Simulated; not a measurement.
# O3Ga2Au2, B3LYP5: a self-consistent calculation at fixed positions

Program: an electronic-structure code (development build), plane waves with its own PAW datasets. The cell is a crystal's, with a point defect. It was generated, and needn't be a real material.

## Input

Lengths are in Å, energies in eV and positions fractional. Keys for the starting density, mixing and convergence are left out.

```yaml
crystal:
  lattice:
    - [2.980341, -0.010631, 0.016222]
    - [-1.499377, 2.607391, -0.015996]
    - [0.066555, -0.037358, 12.438896]
  atoms:
    - { symbol: O, position: [0.3334, 0.666103, 0.078263] }
    - { symbol: O, position: [0.649503, 0.339218, 0.58007] }
    - { symbol: O, position: [0.323184, 0.659167, 0.421161] }
    - { symbol: Ga, position: [0.003461, 0.017853, 0.002366] }
    - { symbol: Ga, position: [0.006626, 0.0016, 0.499434] }
    - { symbol: Au, position: [0.328198, 0.660963, 0.245094] }
    - { symbol: Au, position: [0.668753, 0.368095, 0.747807] }
kpoints:
  mp_grid: { grid: [4, 4, 1], shift: [0, 0, 0] }
magnetization:
  spin_polarized: false
scf:
  occupations: { method: fermi_dirac }
hamiltonian:
  pseudopotentials: { kind: paw }
  xc: b3lyp5
basis:
  ecutwfc: 420
```

## Result

The hybrid ran on the mesh above. Its free energy and density were then corrected to a 7×7×2 mesh, by adding the change that a BLYP run showed between the two meshes.

- Free energy: -35590.4388 eV per cell, -5084.3484 eV per atom (its zero depends on the PAW datasets)
- Valence electrons: 82
- k-points at the start of the run: 10
- Spin: not polarised

Electrons near each atom are the smooth valence density's integral over a sphere (radii in Å: O 0.95, Ga 1.40, Au 1.40). The spheres may overlap, only waves up to 11 Å⁻¹ are summed, and the values aren't ionic charges.

| Atom | Electrons |
|---|---|
| O 1 | 5.78 |
| O 2 | 5.79 |
| O 3 | 5.77 |
| Ga 4 | 12.35 |
| Ga 5 | 12.88 |
| Au 6 | 17.86 |
| Au 7 | 17.76 |

Long-wave Fourier components of the smooth valence density, as its integral over the cell times exp(-iG·r), in electrons:

| h k l | d, Å | Re | Im |
|---|---|---|---|
| 0 0 1 | 12.438 | -4.87 | -2.94 |
| 0 0 2 | 6.219 | -1.15 | -6.39 |
| 0 0 3 | 4.146 | -1.09 | -5.61 |
| 0 0 4 | 3.110 | 37.0 | -2.31 |
| 0 1 0 | 2.602 | -1.99 | 3.54 |
| 1 -1 0 | 2.594 | 2.87 | 2.83 |
| 1 0 0 | 2.578 | 0.76 | -4.42 |
| 0 1 -1 | 2.550 | -18.6 | 3.19 |
| 1 -1 1 | 2.546 | 24.3 | 7.54 |
| 0 1 1 | 2.544 | 22.4 | 1.92 |
| 1 -1 -1 | 2.533 | -21.6 | 1.78 |
| 1 0 1 | 2.528 | -20.2 | -2.61 |
| 1 0 -1 | 2.521 | 23.8 | -3.23 |
| 0 0 5 | 2.488 | 4.02 | -3.30 |

This state isn't known to be the ground state.
